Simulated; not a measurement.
# PbP6ZnIn2F6, PBE: a self-consistent calculation at fixed positions

Program: an electronic-structure code (development build), plane waves with its own PAW datasets. The cell is a stack of two films. It was generated, and needn't be a real material.

## Input

Lengths are in Å, energies in eV and positions fractional. Keys for the starting density, mixing and convergence are left out.

```yaml
crystal:
  lattice:
    - [5.71436, -0.011463, 0.029457]
    - [2.846888, 5.194996, -0.038105]
    - [0.054146, -0.108179, 10.509573]
  atoms:
    - { symbol: Pb, position: [0.200648, 0.677862, 0.461947] }
    - { symbol: P, position: [0.168449, 0.054473, 0.067397] }
    - { symbol: P, position: [0.865105, 0.670003, 0.070075] }
    - { symbol: P, position: [0.577641, 0.340099, 0.072331] }
    - { symbol: P, position: [0.556869, 0.646943, 0.32255] }
    - { symbol: P, position: [0.889946, 0.037293, 0.332059] }
    - { symbol: P, position: [0.160887, 0.373872, 0.31784] }
    - { symbol: Zn, position: [0.882424, 0.364412, 0.192872] }
    - { symbol: In, position: [0.264665, 0.635238, 0.677493] }
    - { symbol: In, position: [0.556535, 0.003154, 0.88486] }
    - { symbol: F, position: [0.067437, 0.405212, 0.614882] }
    - { symbol: F, position: [0.51658, 0.312994, 0.778846] }
    - { symbol: F, position: [0.195717, 0.20371, 0.946284] }
    - { symbol: F, position: [0.455761, 0.827416, 0.743167] }
    - { symbol: F, position: [0.994303, 0.956018, 0.57989] }
    - { symbol: F, position: [0.968152, 0.799616, 0.825061] }
kpoints:
  mp_grid: { grid: [4, 4, 2], shift: [0.5, 0.5, 0.0] }
magnetization:
  spin_polarized: false
scf:
  occupations: { method: fermi_dirac, width: 0.082 }
  lower_state_search: "off"
hamiltonian:
  pseudopotentials: { kind: paw }
  xc: pbe
basis:
  ecutwfc: 420
```

## Result

- Free energy: -35790.0302 eV per cell, -2236.8769 eV per atom (its zero depends on the PAW datasets)
- Energy extrapolated to zero smearing: -35789.9418 eV per cell
- Valence electrons: 124
- k-points at the start of the run: 16
- Spin: not polarised

Electrons near each atom are the smooth valence density's integral over a sphere (radii in Å: Pb 1.40, P 1.39, Zn 1.40, In 1.40, F 0.96). The spheres may overlap, only waves up to 11 Å⁻¹ are summed, and the values aren't ionic charges.

| Atom | Electrons |
|---|---|
| Pb 1 | 12.76 |
| P 2 | 5.35 |
| P 3 | 4.13 |
| P 4 | 4.12 |
| P 5 | 4.29 |
| P 6 | 4.19 |
| P 7 | 4.43 |
| Zn 8 | 12.54 |
| In 9 | 11.87 |
| In 10 | 11.75 |
| F 11 | 6.63 |
| F 12 | 6.73 |
| F 13 | 6.90 |
| F 14 | 6.74 |
| F 15 | 6.81 |
| F 16 | 6.71 |

Long-wave Fourier components of the smooth valence density, as its integral over the cell times exp(-iG·r), in electrons:

| h k l | d, Å | Re | Im |
|---|---|---|---|
| 0 0 1 | 10.508 | 0.61 | 16.9 |
| 0 0 2 | 5.254 | -9.86 | -0.51 |
| 0 1 0 | 5.200 | -4.46 | 5.88 |
| 1 0 0 | 5.016 | 10.8 | -16.3 |
| 1 1 0 | 5.000 | 4.70 | 7.86 |
| 0 1 -1 | 4.699 | 27.1 | -30.2 |
| 0 1 1 | 4.623 | -0.88 | -7.12 |
| 1 0 1 | 4.560 | 2.02 | 1.59 |
| 1 1 -1 | 4.516 | -1.80 | -8.66 |
| 1 1 1 | 4.513 | -42.0 | -12.7 |
| 1 0 -1 | 4.494 | -27.4 | 31.1 |
| 0 1 -2 | 3.734 | 12.6 | -15.9 |
| 1 0 2 | 3.663 | 8.09 | -26.6 |
| 0 1 2 | 3.659 | 4.43 | 17.6 |

This state isn't known to be the ground state.
